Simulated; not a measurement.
# AgCuBi2Ba2, PBE: a self-consistent calculation at fixed positions

Program: an electronic-structure code (development build), plane waves with its own PAW datasets. The cell is a crystal's, with a point defect. It was generated, and needn't be a real material.

## Input

Lengths are in Å, energies in eV and positions fractional. Keys for the starting density, mixing and convergence are left out.

```yaml
crystal:
  lattice:
    - [4.796671, 0.04266, -0.015835]
    - [-2.361391, 4.180619, -0.052531]
    - [-0.031623, -0.139393, 9.332775]
  atoms:
    - { symbol: Ag, position: [0.376113, 0.706214, 0.752111] }
    - { symbol: Cu, position: [0.730297, 0.409252, 0.257258] }
    - { symbol: Bi, position: [0.32381, 0.699174, 0.250318] }
    - { symbol: Bi, position: [0.616159, 0.285333, 0.702723] }
    - { symbol: Ba, position: [0.97493, 0.041786, 0.971778] }
    - { symbol: Ba, position: [0.93362, 0.048446, 0.524316] }
kpoints:
  mp_grid: { grid: [4, 4, 2], shift: [0.5, 0.0, 0.0] }
magnetization:
  spin_polarized: false
scf:
  occupations: { method: fermi_dirac }
  lower_state_search: "off"
hamiltonian:
  pseudopotentials: { kind: paw }
  xc: pbe
basis:
  ecutwfc: 420
```

## Result

- Free energy: -50909.5094 eV per cell, -8484.9182 eV per atom (its zero depends on the PAW datasets)
- Energy extrapolated to zero smearing: -50909.4815 eV per cell
- Valence electrons: 88
- k-points at the start of the run: 16
- Spin: not polarised

Electrons near each atom are the smooth valence density's integral over a sphere (radii in Å: Ag 1.40, Cu 1.40, Bi 1.40, Ba 1.40). The spheres may overlap, only waves up to 11 Å⁻¹ are summed, and the values aren't ionic charges.

| Atom | Electrons |
|---|---|
| Ag 1 | 18.23 |
| Cu 2 | 18.37 |
| Bi 3 | 12.94 |
| Bi 4 | 13.19 |
| Ba 5 | 7.36 |
| Ba 6 | 7.48 |

Long-wave Fourier components of the smooth valence density, as its integral over the cell times exp(-iG·r), in electrons:

| h k l | d, Å | Re | Im |
|---|---|---|---|
| 0 0 1 | 9.330 | -4.78 | 1.93 |
| 0 0 2 | 4.665 | -41.8 | -4.05 |
| 0 1 0 | 4.200 | -13.1 | 2.42 |
| 1 0 0 | 4.197 | -15.1 | 6.30 |
| 1 -1 0 | 4.134 | -18.0 | 2.50 |
| 0 1 -1 | 3.873 | 4.62 | -8.44 |
| 1 0 -1 | 3.857 | -7.96 | 5.53 |
| 1 0 1 | 3.799 | 12.9 | -13.5 |
| 1 -1 1 | 3.792 | -10.4 | 5.74 |
| 0 1 1 | 3.789 | -2.36 | 15.6 |
| 1 -1 -1 | 3.767 | 15.1 | -1.46 |
| 0 1 -2 | 3.168 | 31.3 | -7.68 |
| 1 0 -2 | 3.152 | 24.3 | -4.08 |
| 0 0 3 | 3.110 | 7.73 | 8.18 |

This state isn't known to be the ground state.
